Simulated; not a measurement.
# La2N2H4, r2SCAN: a self-consistent calculation at fixed positions

Program: an electronic-structure code (development build), plane waves with its own PAW datasets. The cell is a known structure type with other elements put in, at an estimated volume. It was generated, and needn't be a real material.

## Input

Lengths are in Å, energies in eV and positions fractional. Keys for the starting density, mixing and convergence are left out.

```yaml
crystal:
  lattice:
    - [1.51924, 2.631398, 0.0]
    - [-1.51924, 2.631398, 0.0]
    - [0.0, 0.0, 17.383826]
  atoms:
    - { symbol: La, position: [0.3333, 0.3334, 0.75] }
    - { symbol: La, position: [0.6666, 0.6667, 0.25] }
    - { symbol: "N", position: [0.0, 0.0, 0.0] }
    - { symbol: "N", position: [0.0, 0.0, 0.5] }
    - { symbol: H, position: [0.3333, 0.3334, 0.0826] }
    - { symbol: H, position: [0.6666, 0.6667, 0.5826] }
    - { symbol: H, position: [0.3333, 0.3334, 0.4174] }
    - { symbol: H, position: [0.6667, 0.6667, 0.9174] }
kpoints:
  mp_grid: { grid: [7, 7, 1], shift: [0.0, 0.0, 0.0] }
magnetization:
  spin_polarized: false
scf:
  occupations: { method: fermi_dirac }
  lower_state_search: "off"
hamiltonian:
  pseudopotentials: { kind: paw }
  xc: r2scan
basis:
  ecutwfc: 500
```

## Result

- Free energy: -13343.2508 eV per cell, -1667.9063 eV per atom (its zero depends on the PAW datasets)
- Energy extrapolated to zero smearing: -13343.1185 eV per cell
- Valence electrons: 36
- k-points at the start of the run: 25
- Spin: not polarised

Electrons near each atom are the smooth valence density's integral over a sphere (radii in Å: La 1.40, N 1.02, H 0.66). The spheres may overlap, only waves up to 11 Å⁻¹ are summed, and the values aren't ionic charges.

| Atom | Electrons |
|---|---|
| La 1 | 8.64 |
| La 2 | 8.64 |
| N 3 | 4.03 |
| N 4 | 4.03 |
| H 5 | 0.41 |
| H 6 | 0.41 |
| H 7 | 0.41 |
| H 8 | 0.41 |

Long-wave Fourier components of the smooth valence density, as its integral over the cell times exp(-iG·r), in electrons:

| h k l | d, Å | Re | Im |
|---|---|---|---|
| 0 0 2 | 8.692 | -7.54 | 0.00 |
| 0 0 4 | 4.346 | 19.9 | 0.00 |
| 0 0 6 | 2.897 | -4.46 | 0.00 |
| 0 1 0 | 2.631 | 1.59 | 0.00 |
| 1 0 0 | 2.631 | 1.59 | 0.00 |
| 1 1 0 | 2.631 | 1.59 | 0.00 |
| 0 1 1 | 2.602 | 4.12 | 0.00 |
| 0 1 -1 | 2.602 | -4.12 | 0.00 |
| 1 0 1 | 2.602 | 4.12 | 0.00 |
| 1 0 -1 | 2.602 | -4.12 | 0.00 |
| 1 1 1 | 2.602 | -4.12 | 0.00 |
| 1 1 -1 | 2.602 | 4.12 | 0.00 |
| 0 1 2 | 2.518 | 7.53 | 0.00 |
| 0 1 -2 | 2.518 | 7.53 | 0.00 |

This state isn't known to be the ground state.
